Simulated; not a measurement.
# Rh4Ge4Sm2, PBE: a self-consistent calculation at fixed positions

Program: an electronic-structure code (development build), plane waves with its own PAW datasets. The cell is strained, with displaced atoms. It was generated, and needn't be a real material.

## Input

Lengths are in Å, energies in eV and positions fractional. Keys for the starting density, mixing and convergence are left out.

```yaml
crystal:
  lattice:
    - [0.119212, 8.129127, 0.00751]
    - [4.074335, 0.059606, 0.000165]
    - [2.066763, 2.057366, -5.208501]
  atoms:
    - { symbol: Rh, position: [0.373904, 0.255612, 0.495666] }
    - { symbol: Rh, position: [0.869254, 0.244587, 0.506905] }
    - { symbol: Rh, position: [0.122012, 0.742771, 0.503589] }
    - { symbol: Rh, position: [0.624529, 0.761624, 0.496161] }
    - { symbol: Ge, position: [0.185694, 0.374534, 0.252193] }
    - { symbol: Ge, position: [0.687332, 0.378542, 0.246591] }
    - { symbol: Ge, position: [0.315793, 0.631348, 0.743604] }
    - { symbol: Ge, position: [0.810854, 0.621696, 0.75286] }
    - { symbol: Sm, position: [0.000786, 0.008601, 0.996339] }
    - { symbol: Sm, position: [0.498314, 0.002468, 0.995558] }
kpoints:
  mp_grid: { grid: [3, 5, 4], shift: [0.0, 0.0, 0.5] }
magnetization:
  spin_polarized: false
scf:
  occupations: { method: fermi_dirac }
  lower_state_search: "off"
hamiltonian:
  pseudopotentials: { kind: paw }
  xc: pbe
basis:
  ecutwfc: 420
```

## Result

- Free energy: -59280.0030 eV per cell, -5928.0003 eV per atom (its zero depends on the PAW datasets)
- Energy extrapolated to zero smearing: -59279.1629 eV per cell
- Valence electrons: 156
- k-points at the start of the run: 30
- Spin: not polarised

Electrons near each atom are the smooth valence density's integral over a sphere (radii in Å: Rh 1.40, Ge 1.40, Sm 1.40). The spheres may overlap, only waves up to 11 Å⁻¹ are summed, and the values aren't ionic charges.

| Atom | Electrons |
|---|---|
| Rh 1 | 16.55 |
| Rh 2 | 16.53 |
| Rh 3 | 16.54 |
| Rh 4 | 16.55 |
| Ge 5 | 13.48 |
| Ge 6 | 13.51 |
| Ge 7 | 13.52 |
| Ge 8 | 13.53 |
| Sm 9 | 13.79 |
| Sm 10 | 13.79 |

Long-wave Fourier components of the smooth valence density, as its integral over the cell times exp(-iG·r), in electrons:

| h k l | d, Å | Re | Im |
|---|---|---|---|
| 1 0 0 | 7.576 | -0.41 | 0.49 |
| 1 0 1 | 5.276 | -0.11 | 1.07 |
| 0 0 1 | 5.210 | -32.8 | 0.85 |
| 0 1 0 | 3.794 | -9.34 | -0.48 |
| 0 1 1 | 3.793 | -9.66 | -0.12 |
| 2 0 0 | 3.788 | -9.85 | 0.06 |
| 2 0 1 | 3.783 | -9.60 | 0.40 |
| 1 0 -1 | 3.712 | 0.55 | -0.19 |
| 1 1 1 | 3.628 | 0.85 | -1.48 |
| 1 -1 0 | 3.546 | -0.72 | 1.27 |
| 1 1 0 | 3.256 | -0.12 | 0.21 |
| 1 -1 -1 | 3.197 | 0.73 | -0.38 |
| 2 1 1 | 2.920 | 13.0 | -1.01 |
| 2 -1 0 | 2.835 | 12.9 | -0.57 |

This state isn't known to be the ground state.
